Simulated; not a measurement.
# Ni2Li2Ge8, PBE: a self-consistent calculation at fixed positions

Program: an electronic-structure code (development build), plane waves with its own PAW datasets. The cell is a known structure type with other elements put in, then strained and with its atoms displaced. It was generated, and needn't be a real material.

## Input

Lengths are in Å, energies in eV and positions fractional. Keys for the starting density, mixing and convergence are left out.

```yaml
crystal:
  lattice:
    - [-0.003261, 5.90705, 0.114768]
    - [5.755347, -0.003261, -0.016704]
    - [2.89042, 2.853113, -5.001054]
  atoms:
    - { symbol: Ni, position: [0.228241, 0.262514, 0.521643] }
    - { symbol: Ni, position: [0.74457, 0.769049, 0.5054] }
    - { symbol: Li, position: [0.994251, 0.980162, 0.998808] }
    - { symbol: Li, position: [0.485591, 0.463749, 0.017563] }
    - { symbol: Ge, position: [0.686713, 0.529374, 0.274137] }
    - { symbol: Ge, position: [0.538924, 0.019333, 0.263529] }
    - { symbol: Ge, position: [0.051624, 0.194256, 0.252262] }
    - { symbol: Ge, position: [0.235705, 0.710419, 0.27254] }
    - { symbol: Ge, position: [0.790943, 0.304776, 0.739431] }
    - { symbol: Ge, position: [0.99109, 0.76562, 0.757069] }
    - { symbol: Ge, position: [0.479007, 0.005777, 0.730892] }
    - { symbol: Ge, position: [0.288632, 0.49551, 0.7517] }
kpoints:
  mp_grid: { grid: [4, 4, 4], shift: [0.0, 0.0, 0.0] }
magnetization:
  spin_polarized: false
scf:
  occupations: { method: tetrahedron }
  lower_state_search: "off"
hamiltonian:
  pseudopotentials: { kind: paw }
  xc: pbe
basis:
  ecutwfc: 420
```

## Result

- Free energy: -46448.6650 eV per cell, -3870.7221 eV per atom (its zero depends on the PAW datasets)
- Valence electrons: 154
- k-points at the start of the run: 36
- Spin: not polarised

Electrons near each atom are the smooth valence density's integral over a sphere (radii in Å: Ni 1.38, Li 1.40, Ge 1.40). The spheres may overlap, only waves up to 11 Å⁻¹ are summed, and the values aren't ionic charges.

| Atom | Electrons |
|---|---|
| Ni 1 | 18.06 |
| Ni 2 | 18.02 |
| Li 3 | 3.46 |
| Li 4 | 3.48 |
| Ge 5 | 12.99 |
| Ge 6 | 13.11 |
| Ge 7 | 13.03 |
| Ge 8 | 13.04 |
| Ge 9 | 13.08 |
| Ge 10 | 13.09 |
| Ge 11 | 13.01 |
| Ge 12 | 13.21 |

Long-wave Fourier components of the smooth valence density, as its integral over the cell times exp(-iG·r), in electrons:

| h k l | d, Å | Re | Im |
|---|---|---|---|
| 1 0 0 | 5.185 | -1.94 | -2.75 |
| 0 0 1 | 5.047 | -33.5 | 2.68 |
| 0 1 1 | 5.012 | 1.94 | -4.83 |
| 1 0 1 | 5.012 | 2.22 | 3.37 |
| 0 1 0 | 4.987 | -0.89 | 0.65 |
| 1 -1 0 | 4.123 | 8.14 | 4.57 |
| 1 1 1 | 4.119 | 5.70 | -1.71 |
| 1 -1 -1 | 3.243 | -25.0 | 0.52 |
| 1 1 0 | 3.228 | -21.0 | 1.65 |
| 1 1 2 | 3.156 | -27.1 | 8.08 |
| 1 -1 1 | 3.145 | -15.6 | -10.2 |
| 1 0 -1 | 2.974 | 0.45 | -4.78 |
| 2 0 1 | 2.952 | 0.61 | 5.63 |
| 0 1 2 | 2.912 | -5.76 | -3.30 |

This state isn't known to be the ground state.
